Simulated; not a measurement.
# Mo2Co2B2, LDA with spin-orbit coupling: a self-consistent calculation at fixed positions

Program: an electronic-structure code (development build), plane waves with its own PAW datasets. The cell is a known structure type with other elements put in, at an estimated volume. It was generated, and needn't be a real material.

## Input

Lengths are in Å, energies in eV and positions fractional. Keys for the starting density, mixing and convergence are left out.

```yaml
crystal:
  lattice:
    - [3.075558, 0.0, 0.0]
    - [1.537779, -6.695467, 0.0]
    - [0.0, 0.0, -2.970231]
  atoms:
    - { symbol: Mo, position: [0.0891, 0.8218, 0.75] }
    - { symbol: Mo, position: [0.9109, 0.1782, 0.25] }
    - { symbol: Co, position: [0.304, 0.392, 0.75] }
    - { symbol: Co, position: [0.696, 0.608, 0.25] }
    - { symbol: B, position: [0.465, 0.07, 0.75] }
    - { symbol: B, position: [0.535, 0.93, 0.25] }
kpoints:
  mp_grid: { grid: [6, 3, 6], shift: [0.5, 0.0, 0.5] }
magnetization:
  noncollinear: true
  spin_orbit: true
scf:
  occupations: { method: fermi_dirac }
hamiltonian:
  pseudopotentials: { kind: paw_fr }
  xc: lda
basis:
  ecutwfc: 420
```

## Result

- Free energy: -20115.0769 eV per cell, -3352.5128 eV per atom (its zero depends on the PAW datasets)
- Energy extrapolated to zero smearing: -20114.9773 eV per cell
- Valence electrons: 68
- k-points at the start of the run: 27
- Spin: spinor wavefunctions, with every site's spin moment under 0.01 μB

Electrons near each atom are the smooth valence density's integral over a sphere (radii in Å: Mo 1.40, Co 1.39, B 1.15). The spheres may overlap, only waves up to 11 Å⁻¹ are summed, and the values aren't ionic charges.

| Atom | Electrons |
|---|---|
| Mo 1 | 13.25 |
| Mo 2 | 13.25 |
| Co 3 | 17.06 |
| Co 4 | 17.06 |
| B 5 | 3.64 |
| B 6 | 3.64 |

Long-wave Fourier components of the smooth valence density, as the integral over the cell of the density times exp(-iG·r), in electrons:

| h k l | d, Å | Re | Im |
|---|---|---|---|
| 0 1 0 | 6.696 | -9.44 | 0.00 |
| 0 2 0 | 3.348 | -2.90 | 0.00 |
| 1 0 0 | 2.998 | 1.91 | 0.00 |
| 1 1 0 | 2.998 | 1.91 | 0.00 |
| 0 1 1 | 2.715 | 3.67 | 0.00 |
| 0 1 -1 | 2.715 | -3.67 | 0.00 |
| 1 2 0 | 2.533 | 16.5 | 0.00 |
| 1 -1 0 | 2.533 | 16.5 | 0.00 |
| 0 3 0 | 2.232 | -0.36 | 0.00 |
| 0 2 1 | 2.222 | -27.3 | 0.00 |
| 0 2 -1 | 2.222 | 27.3 | 0.00 |
| 1 0 1 | 2.110 | 24.1 | 0.00 |
| 1 0 -1 | 2.110 | -24.1 | 0.00 |
| 1 1 1 | 2.110 | -24.1 | 0.00 |

A later search on this cell and these settings reached a lower state, so the state above isn't the ground state.
